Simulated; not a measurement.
# PS, PBE: a self-consistent calculation at fixed positions

Program: an electronic-structure code (development build), plane waves with its own PAW datasets. The system is an isolated atom, molecule or cluster in a periodic box.

## Input

Lengths are in Å, energies in eV and positions fractional. Keys for the starting density, mixing and convergence are left out.

```yaml
crystal:
  lattice:
    - [9.37261, 0.0, 0.0]
    - [0.0, 9.647839, 0.0]
    - [0.0, 0.0, 8.998928]
  atoms:
    - { symbol: P, position: [0.456168407, 0.567584877, 0.432800882], spin: 1.0 }
    - { symbol: S, position: [0.543831593, 0.432415123, 0.567199118] }
kpoints:
  mp_grid: { grid: [1, 1, 1], shift: [0.0, 0.0, 0.0] }
magnetization:
  spin_polarized: true
scf:
  occupations: { method: gaussian, width: 0.0104 }
hamiltonian:
  pseudopotentials: { kind: paw }
  xc: pbe
basis:
  ecutwfc: 420
```

## Result

- Free energy: -1656.0584 eV per cell, -828.0292 eV per atom (its zero depends on the PAW datasets)
- Energy extrapolated to zero smearing: -1656.0584 eV per cell
- Valence electrons: 11
- k-points at the start of the run: 1
- Spin: collinear
- Total spin moment of the cell: about 1.0 μB

Electrons near each atom are the smooth valence density's integral over a sphere (radii in Å: P 1.39, S 1.32). The spheres may overlap, only waves up to 11 Å⁻¹ are summed, and the values aren't ionic charges. The spin moments are the program's own, from other spheres that don't overlap.

| Atom | Electrons | Spin moment, μB |
|---|---|---|
| P 1 | 4.36 | 0.21 |
| S 2 | 5.30 | 0.12 |

Long-wave Fourier components of the smooth valence density, as its integral over the cell times exp(-iG·r), in electrons:

| h k l | d, Å | Re | Im |
|---|---|---|---|
| 0 1 0 | 9.648 | -9.11 | -0.47 |
| 1 0 0 | 9.373 | -9.62 | 0.30 |
| 0 0 1 | 8.999 | -8.98 | 0.47 |
| 1 1 0 | 6.723 | 9.01 | 0.16 |
| 1 -1 0 | 6.723 | 6.95 | -0.73 |
| 0 1 1 | 6.581 | 8.85 | 0.00 |
| 0 1 -1 | 6.581 | 6.00 | 0.85 |
| 1 0 1 | 6.491 | 6.88 | -0.72 |
| 1 0 -1 | 6.491 | 8.83 | 0.16 |
| 1 1 1 | 5.386 | -7.80 | 0.29 |
| 1 1 -1 | 5.386 | -6.93 | -0.56 |
| 1 -1 1 | 5.386 | -3.61 | 1.03 |
| 1 -1 -1 | 5.386 | -7.73 | 0.30 |
| 0 2 0 | 4.824 | 5.02 | 0.82 |

This state isn't known to be the ground state.
